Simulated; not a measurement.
# CsAs3Zn4, r2SCAN: a self-consistent calculation at fixed positions

Program: an electronic-structure code (development build), plane waves with its own PAW datasets. The cell is a known structure type with other elements put in, then strained and with its atoms displaced. It was generated, and needn't be a real material.

## Input

Lengths are in Å, energies in eV and positions fractional. Keys for the starting density, mixing and convergence are left out.

```yaml
crystal:
  lattice:
    - [4.109784, 0.004392, 0.006067]
    - [0.004392, 4.103585, -0.005367]
    - [0.015346, -0.013574, 10.38301]
  atoms:
    - { symbol: Cs, position: [0.011698, 0.00429, 0.499463] }
    - { symbol: As, position: [0.489911, 0.506218, 0.276553] }
    - { symbol: As, position: [0.489216, 0.502995, 0.720697] }
    - { symbol: As, position: [0.985367, 0.996786, 0.99986] }
    - { symbol: Zn, position: [0.998334, 0.503957, 0.149262] }
    - { symbol: Zn, position: [0.500603, 0.982391, 0.152179] }
    - { symbol: Zn, position: [0.007325, 0.478269, 0.846182] }
    - { symbol: Zn, position: [0.503394, 0.006763, 0.84268] }
kpoints:
  mp_grid: { grid: [5, 5, 2], shift: [0.5, 0.5, 0.0] }
magnetization:
  spin_polarized: false
scf:
  occupations: { method: fermi_dirac }
  lower_state_search: "off"
hamiltonian:
  pseudopotentials: { kind: paw }
  xc: r2scan
basis:
  ecutwfc: 500
```

## Result

- Free energy: -33585.4208 eV per cell, -4198.1776 eV per atom (its zero depends on the PAW datasets)
- Energy extrapolated to zero smearing: -33585.4204 eV per cell
- Valence electrons: 102
- k-points at the start of the run: 26
- Spin: not polarised

Electrons near each atom are the smooth valence density's integral over a sphere (radii in Å: Cs 1.40, As 1.40, Zn 1.40). The spheres may overlap, only waves up to 11 Å⁻¹ are summed, and the values aren't ionic charges.

| Atom | Electrons |
|---|---|
| Cs 1 | 6.69 |
| As 2 | 14.29 |
| As 3 | 14.29 |
| As 4 | 14.42 |
| Zn 5 | 11.38 |
| Zn 6 | 11.40 |
| Zn 7 | 11.39 |
| Zn 8 | 11.39 |

Long-wave Fourier components of the smooth valence density, as its integral over the cell times exp(-iG·r), in electrons:

| h k l | d, Å | Re | Im |
|---|---|---|---|
| 0 0 1 | 10.383 | 27.7 | 0.34 |
| 0 0 2 | 5.191 | -20.0 | -0.80 |
| 1 0 0 | 4.110 | -7.37 | -0.94 |
| 0 1 0 | 4.104 | -7.32 | 0.39 |
| 1 0 1 | 3.825 | 11.9 | 1.62 |
| 0 1 -1 | 3.820 | 8.31 | -0.13 |
| 1 0 -1 | 3.817 | 11.2 | 1.59 |
| 0 1 1 | 3.813 | 13.6 | 0.17 |
| 0 0 3 | 3.461 | -16.6 | -1.32 |
| 1 0 2 | 3.227 | 34.8 | 2.48 |
| 0 1 -2 | 3.223 | 30.7 | -0.74 |
| 1 0 -2 | 3.218 | 34.1 | 1.64 |
| 0 1 2 | 3.215 | 35.7 | 0.19 |
| 1 1 0 | 2.907 | -0.58 | 0.58 |

This state isn't known to be the ground state.
